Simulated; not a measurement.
# F6CrHg, PBE +U: a self-consistent calculation at fixed positions

Program: an electronic-structure code (development build), plane waves with its own PAW datasets. The cell is strained, with displaced atoms. It was generated, and needn't be a real material.

## Input

Lengths are in Å, energies in eV and positions fractional. Keys for the starting density, mixing and convergence are left out.

```yaml
crystal:
  lattice:
    - [5.071896, 0.097365, 0.055242]
    - [-2.451628, 4.477543, 0.015584]
    - [-0.00499, -2.97122, 4.826814]
  atoms:
    - { symbol: F, position: [0.254262, 0.912244, 0.787073] }
    - { symbol: F, position: [0.849335, 0.050954, 0.733451] }
    - { symbol: F, position: [0.622112, 0.546776, 0.795605] }
    - { symbol: F, position: [0.755395, 0.167629, 0.194777] }
    - { symbol: F, position: [0.105702, 0.814088, 0.192435] }
    - { symbol: F, position: [0.354593, 0.418432, 0.211883] }
    - { symbol: Cr, position: [0.980007, 0.976073, 0.980966] }
    - { symbol: Hg, position: [0.43777, 0.986634, 0.556919] }
kpoints:
  mp_grid: { grid: [4, 5, 4], shift: [0.0, 0.5, 0.0] }
magnetization:
  spin_polarized: true
scf:
  occupations: { method: fermi_dirac }
hamiltonian:
  pseudopotentials: { kind: paw }
  xc: pbe
  hubbard: { projectors: atomic, sites: [{ species: Cr, l: d, u_eff: 1.23 }] }
basis:
  ecutwfc: 420
```

## Result

- Free energy: -22036.1742 eV per cell, -2754.5218 eV per atom (its zero depends on the PAW datasets)
- Energy extrapolated to zero smearing: -22036.1094 eV per cell
- Valence electrons: 76
- k-points at the start of the run: 42
- Spin: collinear
- Total spin moment of the cell: about 2.0 μB

Electrons near each atom are the smooth valence density's integral over a sphere (radii in Å: F 0.96, Cr 1.40, Hg 1.40). The spheres may overlap, only waves up to 11 Å⁻¹ are summed, and the values aren't ionic charges. The spin moments are the program's own, from other spheres that don't overlap.

| Atom | Electrons | Spin moment, μB |
|---|---|---|
| F 1 | 7.04 | -0.01 |
| F 2 | 6.75 | 0.00 |
| F 3 | 6.71 | -0.01 |
| F 4 | 6.63 | -0.04 |
| F 5 | 6.67 | -0.03 |
| F 6 | 6.65 | -0.03 |
| Cr 7 | 14.54 | 1.74 |
| Hg 8 | 19.26 | -0.03 |

Eigenvalues of the Hubbard occupation matrices (spin up; spin down):

- Cr 7 3d: 0.49 0.50 0.65 0.90 0.92; 0.24 0.25 0.27 0.42 0.43

Long-wave Fourier components of the smooth valence density, as its integral over the cell times exp(-iG·r), in electrons:

| h k l | d, Å | Re | Im |
|---|---|---|---|
| 0 0 1 | 4.854 | 4.76 | 7.35 |
| 1 0 0 | 4.328 | -3.18 | -3.89 |
| 0 1 -1 | 4.297 | 2.14 | -10.7 |
| 1 -1 0 | 4.160 | -0.88 | -7.23 |
| 0 1 0 | 3.874 | 30.0 | 3.12 |
| 1 0 -1 | 3.778 | 25.6 | 10.7 |
| 1 -1 1 | 3.751 | 25.7 | 1.95 |
| 1 0 1 | 2.868 | 15.0 | -0.08 |
| 0 1 -2 | 2.811 | 16.1 | 10.4 |
| 1 -1 -1 | 2.780 | 16.0 | -0.62 |
| 1 1 -1 | 2.635 | 5.00 | 9.96 |
| 1 -2 1 | 2.550 | 6.04 | 0.81 |
| 2 -1 0 | 2.534 | -0.16 | 7.30 |
| 0 1 1 | 2.470 | -7.05 | 9.87 |

This state isn't known to be the ground state.
